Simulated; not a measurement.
# Ba2Fe2P2F2, r2SCAN: a self-consistent calculation at fixed positions

Program: an electronic-structure code (development build), plane waves with its own PAW datasets. The cell is a known structure type with other elements put in, then strained and with its atoms displaced. It was generated, and needn't be a real material.

## Input

Lengths are in Å, energies in eV and positions fractional. Keys for the starting density, mixing and convergence are left out.

```yaml
crystal:
  lattice:
    - [4.143091, 0.013903, -0.02442]
    - [0.013903, 4.213139, -0.041193]
    - [-0.055533, -0.093676, 9.435791]
  atoms:
    - { symbol: Ba, position: [0.240195, 0.266805, 0.324713] }
    - { symbol: Ba, position: [0.768671, 0.723356, 0.668318] }
    - { symbol: Fe, position: [0.27193, 0.740378, 0.996337] }
    - { symbol: Fe, position: [0.775125, 0.245532, 0.000282] }
    - { symbol: P, position: [0.74361, 0.760055, 0.14818] }
    - { symbol: P, position: [0.257461, 0.260261, 0.853377] }
    - { symbol: F, position: [0.251724, 0.760106, 0.506347] }
    - { symbol: F, position: [0.758891, 0.284752, 0.498667] }
kpoints:
  mp_grid: { grid: [4, 4, 2], shift: [0.5, 0.5, 0.0] }
magnetization:
  spin_polarized: false
scf:
  occupations: { method: fermi_dirac }
  lower_state_search: "off"
hamiltonian:
  pseudopotentials: { kind: paw }
  xc: r2scan
basis:
  ecutwfc: 500
```

## Result

- Free energy: -24045.9073 eV per cell, -3005.7384 eV per atom (its zero depends on the PAW datasets)
- Energy extrapolated to zero smearing: -24045.8186 eV per cell
- Valence electrons: 76
- k-points at the start of the run: 16
- Spin: not polarised

Electrons near each atom are the smooth valence density's integral over a sphere (radii in Å: Ba 1.40, Fe 1.40, P 1.39, F 0.96). The spheres may overlap, only waves up to 11 Å⁻¹ are summed, and the values aren't ionic charges.

| Atom | Electrons |
|---|---|
| Ba 1 | 7.36 |
| Ba 2 | 7.38 |
| Fe 3 | 15.46 |
| Fe 4 | 15.44 |
| P 5 | 4.48 |
| P 6 | 4.50 |
| F 7 | 6.74 |
| F 8 | 6.75 |

Long-wave Fourier components of the smooth valence density, as its integral over the cell times exp(-iG·r), in electrons:

| h k l | d, Å | Re | Im |
|---|---|---|---|
| 0 0 1 | 9.434 | 14.3 | 0.34 |
| 0 0 2 | 4.717 | 31.8 | -0.12 |
| 0 1 0 | 4.213 | -2.90 | 0.10 |
| 1 0 0 | 4.143 | 1.26 | -0.06 |
| 0 1 -1 | 3.875 | 6.12 | 0.17 |
| 0 1 1 | 3.819 | -3.74 | -0.87 |
| 1 0 -1 | 3.810 | 3.11 | -0.39 |
| 1 0 1 | 3.777 | -4.23 | -0.07 |
| 0 1 -2 | 3.173 | -10.7 | 0.44 |
| 0 0 3 | 3.145 | 15.7 | 1.81 |
| 1 0 -2 | 3.131 | -9.66 | 0.48 |
| 0 1 2 | 3.112 | 8.92 | 0.19 |
| 1 0 2 | 3.095 | 9.78 | -0.06 |
| 1 1 0 | 2.963 | 23.2 | -4.04 |

This state isn't known to be the ground state.
